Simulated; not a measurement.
# Pt4La4As4, r2SCAN: a self-consistent calculation at fixed positions

Program: an electronic-structure code (development build), plane waves with its own PAW datasets. The cell is a known structure type with other elements put in, at an estimated volume. It was generated, and needn't be a real material.

## Input

Lengths are in Å, energies in eV and positions fractional. Keys for the starting density, mixing and convergence are left out.

```yaml
crystal:
  lattice:
    - [7.347058, 0.0, 0.0]
    - [0.0, 4.386541, 0.0]
    - [0.0, 0.0, 8.457928]
  atoms:
    - { symbol: Pt, position: [0.14473, 0.25, 0.06331] }
    - { symbol: Pt, position: [0.35527, 0.75, 0.56331] }
    - { symbol: Pt, position: [0.64473, 0.25, 0.43669] }
    - { symbol: Pt, position: [0.85527, 0.75, 0.93669] }
    - { symbol: La, position: [0.02709, 0.25, 0.68275] }
    - { symbol: La, position: [0.47291, 0.75, 0.18275] }
    - { symbol: La, position: [0.52709, 0.25, 0.81725] }
    - { symbol: La, position: [0.97291, 0.75, 0.31725] }
    - { symbol: As, position: [0.25502, 0.25, 0.3786] }
    - { symbol: As, position: [0.24498, 0.75, 0.8786] }
    - { symbol: As, position: [0.75502, 0.25, 0.1214] }
    - { symbol: As, position: [0.74498, 0.75, 0.6214] }
kpoints:
  mp_grid: { grid: [3, 4, 2], shift: [0.0, 0.5, 0.5] }
magnetization:
  spin_polarized: false
scf:
  occupations: { method: fermi_dirac }
  lower_state_search: "off"
hamiltonian:
  pseudopotentials: { kind: paw }
  xc: r2scan
basis:
  ecutwfc: 500
```

## Result

- Free energy: -94678.4348 eV per cell, -7889.8696 eV per atom (its zero depends on the PAW datasets)
- Energy extrapolated to zero smearing: -94678.4004 eV per cell
- Valence electrons: 176
- k-points at the start of the run: 4
- Spin: not polarised

Electrons near each atom are the smooth valence density's integral over a sphere (radii in Å: Pt 1.40, La 1.40, As 1.40). The spheres may overlap, only waves up to 11 Å⁻¹ are summed, and the values aren't ionic charges.

| Atom | Electrons |
|---|---|
| Pt 1 | 16.87 |
| Pt 2 | 16.87 |
| Pt 3 | 16.87 |
| Pt 4 | 16.87 |
| La 5 | 8.20 |
| La 6 | 8.20 |
| La 7 | 8.20 |
| La 8 | 8.20 |
| As 9 | 14.15 |
| As 10 | 14.15 |
| As 11 | 14.15 |
| As 12 | 14.15 |

Long-wave Fourier components of the smooth valence density, as the integral over the cell of the density times exp(-iG·r), in electrons:

| h k l | d, Å | Re | Im |
|---|---|---|---|
| 1 0 1 | 5.547 | 23.5 | 0.00 |
| 1 0 -1 | 5.547 | 23.5 | 0.00 |
| 0 0 2 | 4.229 | 24.4 | 0.00 |
| 0 1 1 | 3.894 | -32.0 | 0.00 |
| 0 1 -1 | 3.894 | 32.0 | 0.00 |
| 2 0 0 | 3.674 | -37.7 | 0.00 |
| 1 0 2 | 3.665 | 13.7 | 0.00 |
| 1 0 -2 | 3.665 | -13.7 | 0.00 |
| 1 1 1 | 3.441 | -2.67 | 0.00 |
| 1 1 -1 | 3.441 | -2.67 | 0.00 |
| 1 -1 1 | 3.441 | 2.67 | 0.00 |
| 1 -1 -1 | 3.441 | 2.67 | 0.00 |
| 2 0 1 | 3.369 | -10.4 | 0.00 |
| 2 0 -1 | 3.369 | 10.4 | 0.00 |

This state isn't known to be the ground state.
